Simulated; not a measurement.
# Cu2Ga2S4, PBE: a self-consistent calculation at fixed positions

Program: an electronic-structure code (development build), plane waves with its own PAW datasets. The cell is strained, with displaced atoms. It was generated, and needn't be a real material.

## Input

Lengths are in Å, energies in eV and positions fractional. Keys for the starting density, mixing and convergence are left out.

```yaml
crystal:
  lattice:
    - [-0.012098, 5.538795, 0.003301]
    - [5.533663, -0.012098, 0.005377]
    - [2.755517, 2.760116, -5.403856]
  atoms:
    - { symbol: Cu, position: [0.001718, 0.990079, 0.000927] }
    - { symbol: Cu, position: [0.754533, 0.26025, 0.507154] }
    - { symbol: Ga, position: [0.503617, 0.503921, 0.990208] }
    - { symbol: Ga, position: [0.253684, 0.755553, 0.498183] }
    - { symbol: S, position: [0.378536, 0.419083, 0.729641] }
    - { symbol: S, position: [0.592727, 0.126954, 0.254768] }
    - { symbol: S, position: [0.882111, 0.856699, 0.751099] }
    - { symbol: S, position: [0.143571, 0.608587, 0.25964] }
kpoints:
  mp_grid: { grid: [4, 4, 4], shift: [0.5, 0.0, 0.0] }
magnetization:
  spin_polarized: false
scf:
  occupations: { method: gaussian, width: 0.0628 }
  lower_state_search: "off"
hamiltonian:
  pseudopotentials: { kind: paw }
  xc: pbe
basis:
  ecutwfc: 420
```

## Result

- Free energy: -24428.6730 eV per cell, -3053.5841 eV per atom (its zero depends on the PAW datasets)
- Energy extrapolated to zero smearing: -24428.6730 eV per cell
- Valence electrons: 88
- k-points at the start of the run: 32
- Spin: not polarised

Electrons near each atom are the smooth valence density's integral over a sphere (radii in Å: Cu 1.40, Ga 1.40, S 1.32). The spheres may overlap, only waves up to 11 Å⁻¹ are summed, and the values aren't ionic charges.

| Atom | Electrons |
|---|---|
| Cu 1 | 18.31 |
| Cu 2 | 18.40 |
| Ga 3 | 12.19 |
| Ga 4 | 12.37 |
| S 5 | 5.44 |
| S 6 | 5.39 |
| S 7 | 5.41 |
| S 8 | 5.40 |

Long-wave Fourier components of the smooth valence density, as the integral over the cell of the density times exp(-iG·r), in electrons:

| h k l | d, Å | Re | Im |
|---|---|---|---|
| 0 0 1 | 5.408 | -1.00 | 1.19 |
| 1 0 0 | 4.932 | 5.40 | 4.99 |
| 0 1 0 | 4.930 | 3.84 | -3.74 |
| 1 0 1 | 4.928 | 4.33 | -5.09 |
| 0 1 1 | 4.923 | 6.54 | 5.98 |
| 1 -1 0 | 3.923 | -0.02 | -1.49 |
| 1 1 1 | 3.906 | 0.16 | 4.29 |
| 1 -1 1 | 3.176 | 48.0 | 10.6 |
| 1 -1 -1 | 3.175 | 48.5 | -11.7 |
| 1 1 0 | 3.170 | 48.4 | 9.72 |
| 1 1 2 | 3.163 | 48.1 | -13.1 |
| 0 1 -1 | 3.023 | 6.92 | 8.02 |
| 1 0 -1 | 3.023 | 7.04 | -5.26 |
| 1 0 2 | 3.020 | 7.58 | 5.48 |

This state isn't known to be the ground state.
